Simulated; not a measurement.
# In2Te2Mn2P2Li2, PBE: a self-consistent calculation at fixed positions

Program: an electronic-structure code (development build), plane waves with its own PAW datasets. The cell is a stack of two films. It was generated, and needn't be a real material.

## Input

Lengths are in Å, energies in eV and positions fractional. Keys for the starting density, mixing and convergence are left out.

```yaml
crystal:
  lattice:
    - [5.605505, -0.096349, -0.0219]
    - [0.067439, -3.835504, -0.006274]
    - [-0.037816, 0.015478, 9.72315]
  atoms:
    - { symbol: In, position: [0.134202, 0.130015, 0.117235] }
    - { symbol: In, position: [0.632464, 0.143805, 0.345003] }
    - { symbol: Te, position: [0.641564, 0.633094, 0.116106] }
    - { symbol: Te, position: [0.1394, 0.649777, 0.340496] }
    - { symbol: Mn, position: [0.58522, 0.186225, 0.838633] }
    - { symbol: Mn, position: [0.580029, 0.701405, 0.591224] }
    - { symbol: P, position: [0.346368, 0.680239, 0.831083] }
    - { symbol: P, position: [0.820397, 0.189213, 0.590048] }
    - { symbol: Li, position: [0.072855, 0.18715, 0.841736] }
    - { symbol: Li, position: [0.085205, 0.680699, 0.588029] }
kpoints:
  mp_grid: { grid: [3, 5, 2], shift: [0.0, 0.5, 0.5] }
magnetization:
  spin_polarized: false
scf:
  occupations: { method: fermi_dirac }
  lower_state_search: "off"
hamiltonian:
  pseudopotentials: { kind: paw }
  xc: pbe
basis:
  ecutwfc: 420
```

## Result

- Free energy: -34872.2707 eV per cell, -3487.2271 eV per atom (its zero depends on the PAW datasets)
- Energy extrapolated to zero smearing: -34872.0866 eV per cell
- Valence electrons: 104
- k-points at the start of the run: 15
- Spin: not polarised

Electrons near each atom are the smooth valence density's integral over a sphere (radii in Å: In 1.40, Te 1.40, Mn 1.40, P 1.39, Li 1.40). The spheres may overlap, only waves up to 11 Å⁻¹ are summed, and the values aren't ionic charges.

| Atom | Electrons |
|---|---|
| In 1 | 11.41 |
| In 2 | 11.44 |
| Te 3 | 14.04 |
| Te 4 | 14.14 |
| Mn 5 | 14.29 |
| Mn 6 | 14.34 |
| P 7 | 4.53 |
| P 8 | 4.61 |
| Li 9 | 2.82 |
| Li 10 | 3.05 |

Long-wave Fourier components of the smooth valence density, as its integral over the cell times exp(-iG·r), in electrons:

| h k l | d, Å | Re | Im |
|---|---|---|---|
| 0 0 1 | 9.723 | -1.69 | -10.7 |
| 1 0 0 | 5.603 | -19.2 | 11.1 |
| 1 0 -1 | 4.871 | 6.51 | 11.4 |
| 0 0 2 | 4.861 | -7.31 | -2.13 |
| 1 0 1 | 4.838 | -7.75 | -16.6 |
| 0 1 0 | 3.834 | -1.59 | 4.11 |
| 1 0 -2 | 3.686 | -6.55 | 3.07 |
| 1 0 2 | 3.658 | 7.85 | 3.19 |
| 0 1 -1 | 3.570 | -1.19 | -17.4 |
| 0 1 1 | 3.563 | 10.3 | -10.5 |
| 0 0 3 | 3.241 | -5.59 | -1.72 |
| 1 1 0 | 3.216 | 4.82 | -0.57 |
| 1 -1 0 | 3.114 | -3.16 | 2.22 |
| 1 1 -1 | 3.060 | -2.24 | -11.5 |

This state isn't known to be the ground state.
